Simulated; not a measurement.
# Mg2Cl2O2H2, a composed functional: a self-consistent calculation at fixed positions

Program: an electronic-structure code (development build), plane waves with its own PAW datasets. The cell is a known structure type with other elements put in, at an estimated volume. It was generated, and needn't be a real material.

## Input

Lengths are in Å, energies in eV and positions fractional. Keys for the starting density, mixing and convergence are left out.

```yaml
crystal:
  lattice:
    - [1.749759, 3.030669, 0.0]
    - [-1.749759, 3.030669, 0.0]
    - [0.0, 0.0, 9.819688]
  atoms:
    - { symbol: Mg, position: [0.3333, 0.3334, 0.0] }
    - { symbol: Mg, position: [0.6666, 0.6667, 0.5] }
    - { symbol: Cl, position: [0.3333, 0.3334, 0.337] }
    - { symbol: Cl, position: [0.6666, 0.6667, 0.837] }
    - { symbol: O, position: [0.0, 0.0, 0.1] }
    - { symbol: O, position: [0.0, 0.0, 0.6] }
    - { symbol: H, position: [0.0, 0.0, 0.0] }
    - { symbol: H, position: [0.0, 0.0, 0.5] }
kpoints:
  mp_grid: { grid: [4, 4, 1], shift: [0, 0, 0] }
magnetization:
  spin_polarized: false
scf:
  occupations: { method: fermi_dirac }
hamiltonian:
  pseudopotentials: { kind: paw }
  xc:
    exchange: pbe
    correlation: pbe
    exx: [{ coeff: 0.234, omega: 0.634 }, { coeff: 0.104 }]
basis:
  ecutwfc: 420
```

## Result

The hybrid ran on the mesh above. Its free energy and density were then corrected to a 6×6×2 mesh, by adding the change that a PBE run showed between the two meshes.

- Free energy: -7180.8068 eV per cell, -897.6008 eV per atom (its zero depends on the PAW datasets)
- Valence electrons: 48
- k-points at the start of the run: 7
- Spin: not polarised

Electrons near each atom are the smooth valence density's integral over a sphere (radii in Å: Mg 1.40, Cl 1.28, O 0.95, H 0.66). The spheres may overlap, only waves up to 11 Å⁻¹ are summed, and the values aren't ionic charges.

| Atom | Electrons |
|---|---|
| Mg 1 | 9.04 |
| Mg 2 | 9.04 |
| Cl 3 | 6.27 |
| Cl 4 | 6.27 |
| O 5 | 5.82 |
| O 6 | 5.82 |
| H 7 | 1.09 |
| H 8 | 1.09 |

Long-wave Fourier components of the smooth valence density, as the integral over the cell of the density times exp(-iG·r), in electrons:

| h k l | d, Å | Re | Im |
|---|---|---|---|
| 0 0 2 | 4.910 | 16.6 | -0.78 |
| 0 1 0 | 3.031 | -0.47 | 0.00 |
| 1 0 0 | 3.031 | -0.47 | 0.00 |
| 1 1 0 | 3.031 | -0.46 | 0.00 |
| 0 1 1 | 2.896 | -4.91 | -8.94 |
| 0 1 -1 | 2.896 | 4.89 | -8.95 |
| 1 0 1 | 2.896 | -4.89 | -8.95 |
| 1 0 -1 | 2.896 | 4.91 | -8.94 |
| 1 1 1 | 2.896 | 4.90 | 8.95 |
| 1 1 -1 | 2.896 | -4.90 | 8.95 |
| 0 1 2 | 2.579 | -1.89 | -10.2 |
| 0 1 -2 | 2.579 | -1.89 | 10.2 |
| 1 0 2 | 2.579 | -1.89 | -10.2 |
| 1 0 -2 | 2.579 | -1.89 | 10.2 |

This state isn't known to be the ground state.
